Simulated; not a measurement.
# TbMn2H2, PBE: a self-consistent calculation at fixed positions

Program: an electronic-structure code (development build), plane waves with its own PAW datasets. The cell is a known structure type with other elements put in, then strained and with its atoms displaced. It was generated, and needn't be a real material.

## Input

Lengths are in Å, energies in eV and positions fractional. Keys for the starting density, mixing and convergence are left out.

```yaml
crystal:
  lattice:
    - [-0.068718, 3.709026, 0.041452]
    - [3.654979, -0.068718, 0.044737]
    - [1.73334, 1.764754, -4.84586]
  atoms:
    - { symbol: Tb, position: [0.024332, 0.003977, 0.973768] }
    - { symbol: Mn, position: [0.698273, 0.232374, 0.505943] }
    - { symbol: Mn, position: [0.232441, 0.738496, 0.486036] }
    - { symbol: H, position: [0.332515, 0.432567, 0.254504] }
    - { symbol: H, position: [0.553173, 0.684531, 0.760553] }
kpoints:
  mp_grid: { grid: [5, 5, 4], shift: [0.5, 0.0, 0.0] }
magnetization:
  spin_polarized: true
scf:
  occupations: { method: fermi_dirac, width: 0.1413 }
hamiltonian:
  pseudopotentials: { kind: paw }
  xc: pbe
basis:
  ecutwfc: 420
```

## Result

- Free energy: -17772.1039 eV per cell, -3554.4208 eV per atom (its zero depends on the PAW datasets)
- Energy extrapolated to zero smearing: -17771.8264 eV per cell
- Valence electrons: 51
- k-points at the start of the run: 51
- Spin: collinear
- Total spin moment of the cell: about 5.9 μB

Electrons near each atom are the smooth valence density's integral over a sphere (radii in Å: Tb 1.40, Mn 1.40, H 0.66). The spheres may overlap, only waves up to 11 Å⁻¹ are summed, and the values aren't ionic charges. The spin moments are the program's own, from other spheres that don't overlap.

| Atom | Electrons | Spin moment, μB |
|---|---|---|
| Tb 1 | 16.82 | 5.76 |
| Mn 2 | 14.44 | -2.31 |
| Mn 3 | 14.47 | 2.14 |
| H 4 | 0.58 | -0.01 |
| H 5 | 0.58 | 0.00 |

Long-wave Fourier components of the smooth valence density, as its integral over the cell times exp(-iG·r), in electrons:

| h k l | d, Å | Re | Im |
|---|---|---|---|
| 0 0 1 | 4.887 | -10.7 | 1.88 |
| 1 0 0 | 3.493 | 9.26 | -2.91 |
| 0 1 0 | 3.450 | 12.3 | 0.13 |
| 1 0 1 | 3.439 | 12.8 | 0.11 |
| 0 1 1 | 3.393 | 12.5 | 2.33 |
| 1 -1 0 | 2.652 | -7.73 | -2.91 |
| 1 1 1 | 2.554 | -6.30 | -6.33 |
| 1 0 -1 | 2.476 | 12.9 | -2.18 |
| 0 1 -1 | 2.462 | 8.73 | -2.17 |
| 0 0 2 | 2.443 | 25.7 | 4.10 |
| 1 0 2 | 2.419 | 10.4 | 1.98 |
| 0 1 2 | 2.401 | 7.76 | 2.23 |
| 1 -1 1 | 2.332 | 26.2 | 2.86 |
| 1 -1 -1 | 2.329 | 25.8 | -0.81 |

This state isn't known to be the ground state. An open f shell has many self-consistent states, and a run often ends in a higher one.
